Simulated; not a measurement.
# Ag3Cl4, PBE: a self-consistent calculation at fixed positions

Program: an electronic-structure code (development build), plane waves with its own PAW datasets. The cell is a crystal's, with a point defect. It was generated, and needn't be a real material.

## Input

Lengths are in Å, energies in eV and positions fractional. Keys for the starting density, mixing and convergence are left out.

```yaml
crystal:
  lattice:
    - [-2.742524, 5.468682, 2.729479]
    - [2.68561, -2.712392, 5.358147]
    - [2.747286, 2.744191, -0.014939]
  atoms:
    - { symbol: Ag, position: [0.2621, 0.899815, 0.352482] }
    - { symbol: Ag, position: [0.763363, 0.175034, 0.66531] }
    - { symbol: Ag, position: [0.753721, 0.592711, 0.145594] }
    - { symbol: Cl, position: [0.977503, 0.006661, 0.06505] }
    - { symbol: Cl, position: [0.967903, 0.496208, 0.508739] }
    - { symbol: Cl, position: [0.497725, 0.782823, 0.743969] }
    - { symbol: Cl, position: [0.480027, 0.273437, 0.324553] }
kpoints:
  mp_grid: { grid: [3, 3, 5], shift: [0.5, 0.5, 0.5] }
magnetization:
  spin_polarized: false
scf:
  occupations: { method: fermi_dirac }
  lower_state_search: "off"
hamiltonian:
  pseudopotentials: { kind: paw }
  xc: pbe
basis:
  ecutwfc: 420
```

## Result

- Free energy: -27092.0956 eV per cell, -3870.2994 eV per atom (its zero depends on the PAW datasets)
- Energy extrapolated to zero smearing: -27092.0101 eV per cell
- Valence electrons: 85
- k-points at the start of the run: 23
- Spin: not polarised

Electrons near each atom are the smooth valence density's integral over a sphere (radii in Å: Ag 1.40, Cl 1.28). The spheres may overlap, only waves up to 11 Å⁻¹ are summed, and the values aren't ionic charges.

| Atom | Electrons |
|---|---|
| Ag 1 | 17.83 |
| Ag 2 | 17.96 |
| Ag 3 | 17.94 |
| Cl 4 | 6.16 |
| Cl 5 | 6.30 |
| Cl 6 | 6.16 |
| Cl 7 | 6.19 |

Long-wave Fourier components of the smooth valence density, as its integral over the cell times exp(-iG·r), in electrons:

| h k l | d, Å | Re | Im |
|---|---|---|---|
| 0 1 0 | 6.474 | 7.65 | 3.74 |
| 1 0 0 | 6.318 | 0.36 | 18.2 |
| 1 -1 0 | 4.986 | -15.2 | -17.3 |
| 1 1 0 | 4.167 | 12.6 | -20.0 |
| 0 0 1 | 3.717 | -9.64 | -11.5 |
| 1 0 1 | 3.706 | -10.4 | 9.57 |
| 1 -1 1 | 3.300 | -7.86 | -13.5 |
| 0 1 1 | 3.290 | 6.39 | 12.3 |
| 0 2 0 | 3.237 | 1.97 | -7.72 |
| 0 1 -1 | 3.162 | -23.5 | 2.29 |
| 2 0 0 | 3.159 | -24.5 | 8.37 |
| 1 1 1 | 3.138 | -22.2 | 5.61 |
| 1 -2 0 | 3.114 | -21.5 | 0.05 |
| 2 -1 0 | 3.061 | -6.09 | 4.88 |

This state isn't known to be the ground state.
